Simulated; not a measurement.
# Dy2Ag2, PBE: a self-consistent calculation at fixed positions

Program: an electronic-structure code (development build), plane waves with its own PAW datasets. The cell matches entry 1509296 of the Crystallography Open Database, at 1.026 times its volume per atom.

## Input

Lengths are in Å, energies in eV and positions fractional. Keys for the starting density, mixing and convergence are left out.

```yaml
crystal:
  lattice:
    - [7.27561589, 0.0, 0.0]
    - [0.0, 3.63780794, 0.0]
    - [0.0, 0.0, 3.63780794]
  atoms:
    - { symbol: Dy, position: [0.25, 0.5, 0.5], spin: 5.0 }
    - { symbol: Dy, position: [0.75, 0.5, 0.5], spin: 5.0 }
    - { symbol: Ag, position: [0.0, 0.0, 0.0] }
    - { symbol: Ag, position: [0.5, 0.0, 0.0] }
kpoints:
  mp_grid: { grid: [3, 5, 5], shift: [0.0, 0.0, 0.0] }
magnetization:
  spin_polarized: true
scf:
  occupations: { method: fermi_dirac }
hamiltonian:
  pseudopotentials: { kind: paw }
  xc: pbe
basis:
  ecutwfc: 420
```

## Result

- Free energy: -36393.3302 eV per cell, -9098.3326 eV per atom (its zero depends on the PAW datasets)
- Energy extrapolated to zero smearing: -36393.1678 eV per cell
- Valence electrons: 78
- k-points at the start of the run: 38 (the crystal's symmetry wasn't imposed)
- Spin: collinear
- Total spin moment of the cell: about 9.5 μB

Electrons near each atom are the smooth valence density's integral over a sphere (radii in Å: Dy 1.40, Ag 1.40). The spheres may overlap, only waves up to 11 Å⁻¹ are summed, and the values aren't ionic charges. The spin moments are the program's own, from other spheres that don't overlap.

| Atom | Electrons | Spin moment, μB |
|---|---|---|
| Dy 1 | 17.76 | 4.63 |
| Dy 2 | 17.76 | 4.63 |
| Ag 3 | 18.15 | 0.02 |
| Ag 4 | 18.15 | 0.02 |

Long-wave Fourier components of the smooth valence density, as its integral over the cell times exp(-iG·r), in electrons:

| h k l | d, Å | Re | Im |
|---|---|---|---|
| 2 0 0 | 3.638 | 0.19 | 0.00 |
| 0 0 1 | 3.638 | 0.17 | 0.00 |
| 0 1 0 | 3.638 | 0.17 | 0.00 |
| 2 0 1 | 2.572 | 44.5 | 0.00 |
| 2 0 -1 | 2.572 | 44.5 | 0.00 |
| 2 1 0 | 2.572 | 44.5 | 0.00 |
| 2 -1 0 | 2.572 | 44.5 | 0.00 |
| 0 1 1 | 2.572 | 44.5 | 0.00 |
| 0 1 -1 | 2.572 | 44.5 | 0.00 |
| 2 1 1 | 2.100 | -0.83 | 0.00 |
| 2 1 -1 | 2.100 | -0.83 | 0.00 |
| 2 -1 1 | 2.100 | -0.83 | 0.00 |
| 2 -1 -1 | 2.100 | -0.83 | 0.00 |
| 4 0 0 | 1.819 | 29.6 | 0.00 |

This state isn't known to be the ground state. An open f shell has many self-consistent states, and a run often ends in a higher one.
